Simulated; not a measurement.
# I2Tb2O2, PBE0: a self-consistent calculation at fixed positions

Program: an electronic-structure code (development build), plane waves with its own PAW datasets. The cell is a known structure type with other elements put in, at an estimated volume. It was generated, and needn't be a real material.

## Input

Lengths are in Å, energies in eV and positions fractional. Keys for the starting density, mixing and convergence are left out.

```yaml
crystal:
  lattice:
    - [3.944709, 0.0, 0.0]
    - [0.0, 3.944709, 0.0]
    - [0.0, 0.0, 9.302084]
  atoms:
    - { symbol: I, position: [0.0, 0.5, 0.68], spin: 0.0 }
    - { symbol: I, position: [0.5, 0.0, 0.32], spin: 0.0 }
    - { symbol: Tb, position: [0.0, 0.5, 0.125], spin: 6.0 }
    - { symbol: Tb, position: [0.5, 0.0, 0.875], spin: -6.0 }
    - { symbol: O, position: [0.0, 0.0, 0.0], spin: 0.0 }
    - { symbol: O, position: [0.5, 0.5, 0.0], spin: 0.0 }
kpoints:
  mp_grid: { grid: [5, 5, 2], shift: [0, 0, 0] }
magnetization:
  spin_polarized: true
scf:
  occupations: { method: fermi_dirac }
hamiltonian:
  pseudopotentials: { kind: paw }
  xc: pbe0
basis:
  ecutwfc: 420
```

## Result

- Free energy: -36067.5193 eV per cell, -6011.2532 eV per atom (its zero depends on the PAW datasets)
- Energy extrapolated to zero smearing: -36067.5193 eV per cell
- Valence electrons: 84
- k-points at the start of the run: 12
- Spin: collinear
- Total spin moment of the cell: about 0.0 μB

Electrons near each atom are the smooth valence density's integral over a sphere (radii in Å: I 1.40, Tb 1.40, O 0.95). The spheres may overlap, only waves up to 11 Å⁻¹ are summed, and the values aren't ionic charges. The spin moments are the program's own, from other spheres that don't overlap.

| Atom | Electrons | Spin moment, μB |
|---|---|---|
| I 1 | 15.17 | 0.01 |
| I 2 | 15.17 | -0.01 |
| Tb 3 | 16.71 | 5.92 |
| Tb 4 | 16.71 | -5.92 |
| O 5 | 5.77 | 0.00 |
| O 6 | 5.77 | 0.00 |

Long-wave Fourier components of the smooth valence density, as its integral over the cell times exp(-iG·r), in electrons:

| h k l | d, Å | Re | Im |
|---|---|---|---|
| 0 0 1 | 9.302 | 23.2 | 0.00 |
| 0 0 2 | 4.651 | -6.07 | 0.00 |
| 0 1 1 | 3.632 | 0.00 | -2.90 |
| 0 1 -1 | 3.632 | 0.00 | 2.90 |
| 1 0 1 | 3.632 | 0.00 | 2.89 |
| 1 0 -1 | 3.632 | 0.00 | -2.89 |
| 0 0 3 | 3.101 | 12.8 | 0.00 |
| 0 1 2 | 3.008 | 0.00 | 38.7 |
| 0 1 -2 | 3.008 | 0.00 | -38.7 |
| 1 0 2 | 3.008 | 0.00 | -38.7 |
| 1 0 -2 | 3.008 | 0.00 | 38.7 |
| 1 1 0 | 2.789 | -31.8 | 0.00 |
| 1 -1 0 | 2.789 | -31.8 | 0.00 |
| 1 1 1 | 2.672 | 1.38 | 0.00 |

This state isn't known to be the ground state. A hybrid can settle in a wrong state on a partly filled d or f shell, so these values are doubtful.
